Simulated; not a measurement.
# S2Ag2, a composed functional: a self-consistent calculation at fixed positions

Program: an electronic-structure code (development build), plane waves with its own PAW datasets. The cell is a known structure type with other elements put in, at an estimated volume. It was generated, and needn't be a real material.

## Input

Lengths are in Å, energies in eV and positions fractional. Keys for the starting density, mixing and convergence are left out.

```yaml
crystal:
  lattice:
    - [0.0, 3.577689, 3.577689]
    - [3.577689, 0.0, 3.577689]
    - [3.577689, 3.577689, 0.0]
  atoms:
    - { symbol: S, position: [0.0, 0.0, 0.0] }
    - { symbol: S, position: [0.25, 0.25, 0.25] }
    - { symbol: Ag, position: [0.5, 0.5, 0.5] }
    - { symbol: Ag, position: [0.75, 0.75, 0.75] }
kpoints:
  mp_grid: { grid: [3, 3, 3], shift: [0, 0, 0] }
magnetization:
  spin_polarized: false
scf:
  occupations: { method: fermi_dirac }
hamiltonian:
  pseudopotentials: { kind: paw }
  xc:
    exchange: pbe
    correlation: pbe
    exx: { coeff: 0.127, omega: 0.327 }
basis:
  ecutwfc: 420
```

## Result

The hybrid ran on the mesh above. Its free energy and density were then corrected to a 4×4×4 mesh, by adding the change that a PBE run showed between the two meshes.

- Free energy: -16985.7448 eV per cell, -4246.4362 eV per atom (its zero depends on the PAW datasets)
- Valence electrons: 50
- k-points at the start of the run: 4
- Spin: not polarised

Electrons near each atom are the smooth valence density's integral over a sphere (radii in Å: S 1.32, Ag 1.40). The spheres may overlap, only waves up to 11 Å⁻¹ are summed, and the values aren't ionic charges.

| Atom | Electrons |
|---|---|
| S 1 | 4.87 |
| S 2 | 4.87 |
| Ag 3 | 17.76 |
| Ag 4 | 17.76 |

Long-wave Fourier components of the smooth valence density, as its integral over the cell times exp(-iG·r), in electrons:

| h k l | d, Å | Re | Im |
|---|---|---|---|
| 0 1 0 | 4.131 | -11.2 | 11.2 |
| 1 0 0 | 4.131 | -11.2 | 11.2 |
| 1 1 1 | 4.131 | -11.2 | -11.2 |
| 0 0 1 | 4.131 | -11.2 | 11.2 |
| 0 1 -1 | 2.530 | 25.5 | 0.00 |
| 1 0 -1 | 2.530 | 25.5 | 0.00 |
| 1 1 2 | 2.530 | 25.5 | 0.00 |
| 1 2 1 | 2.530 | 25.5 | 0.00 |
| 1 -1 0 | 2.530 | 25.5 | 0.00 |
| 2 1 1 | 2.530 | 25.5 | 0.00 |
| 0 2 1 | 2.157 | -8.26 | -8.26 |
| 1 1 -1 | 2.157 | -8.26 | 8.26 |
| 1 2 0 | 2.157 | -8.26 | -8.26 |
| 1 2 2 | 2.157 | -8.26 | 8.26 |

This state isn't known to be the ground state.
